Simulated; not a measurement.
# ZnInNi2, r2SCAN: a self-consistent calculation at fixed positions

Program: an electronic-structure code (development build), plane waves with its own PAW datasets. The cell is disordered. It was generated, and needn't be a real material.

## Input

Lengths are in Å, energies in eV and positions fractional. Keys for the starting density, mixing and convergence are left out.

```yaml
crystal:
  lattice:
    - [4.384981, 0.216292, 0.01009]
    - [-0.785344, 3.829144, -0.351155]
    - [0.166986, 0.160268, 3.580426]
  atoms:
    - { symbol: Zn, position: [0.018346, 0.562903, 0.824283] }
    - { symbol: In, position: [0.5423, 0.380334, 0.438653] }
    - { symbol: Ni, position: [0.011819, 0.082283, 0.23452] }
    - { symbol: Ni, position: [0.5291, 0.894116, 0.915609] }
kpoints:
  mp_grid: { grid: [4, 5, 5], shift: [0.5, 0.5, 0.5] }
magnetization:
  spin_polarized: false
scf:
  occupations: { method: fermi_dirac }
  lower_state_search: "off"
hamiltonian:
  pseudopotentials: { kind: paw }
  xc: r2scan
basis:
  ecutwfc: 500
```

## Result

- Free energy: -20627.3648 eV per cell, -5156.8412 eV per atom (its zero depends on the PAW datasets)
- Energy extrapolated to zero smearing: -20627.3222 eV per cell
- Valence electrons: 61
- k-points at the start of the run: 50
- Spin: not polarised

Electrons near each atom are the smooth valence density's integral over a sphere (radii in Å: Zn 1.40, In 1.40, Ni 1.38). The spheres may overlap, only waves up to 11 Å⁻¹ are summed, and the values aren't ionic charges.

| Atom | Electrons |
|---|---|
| Zn 1 | 11.45 |
| In 2 | 11.74 |
| Ni 3 | 17.63 |
| Ni 4 | 17.67 |

Long-wave Fourier components of the smooth valence density, as its integral over the cell times exp(-iG·r), in electrons:

| h k l | d, Å | Re | Im |
|---|---|---|---|
| 1 0 0 | 4.335 | 0.69 | 3.08 |
| 0 1 0 | 3.874 | 9.59 | -0.71 |
| 0 0 1 | 3.579 | 10.3 | -2.23 |
| 1 -1 0 | 3.131 | -0.82 | 7.40 |
| 1 0 1 | 2.821 | -0.54 | -10.1 |
| 1 0 -1 | 2.703 | 0.65 | 9.58 |
| 1 1 0 | 2.696 | -1.59 | -6.16 |
| 0 1 -1 | 2.694 | 26.1 | 22.6 |
| 0 1 1 | 2.568 | -3.64 | 1.10 |
| 1 -1 1 | 2.443 | -11.6 | -10.2 |
| 1 -1 -1 | 2.279 | -11.9 | 33.0 |
| 2 0 0 | 2.168 | 32.6 | -9.88 |
| 1 1 -1 | 2.160 | -9.00 | 15.4 |
| 1 1 1 | 2.147 | -20.1 | -26.9 |

This state isn't known to be the ground state.
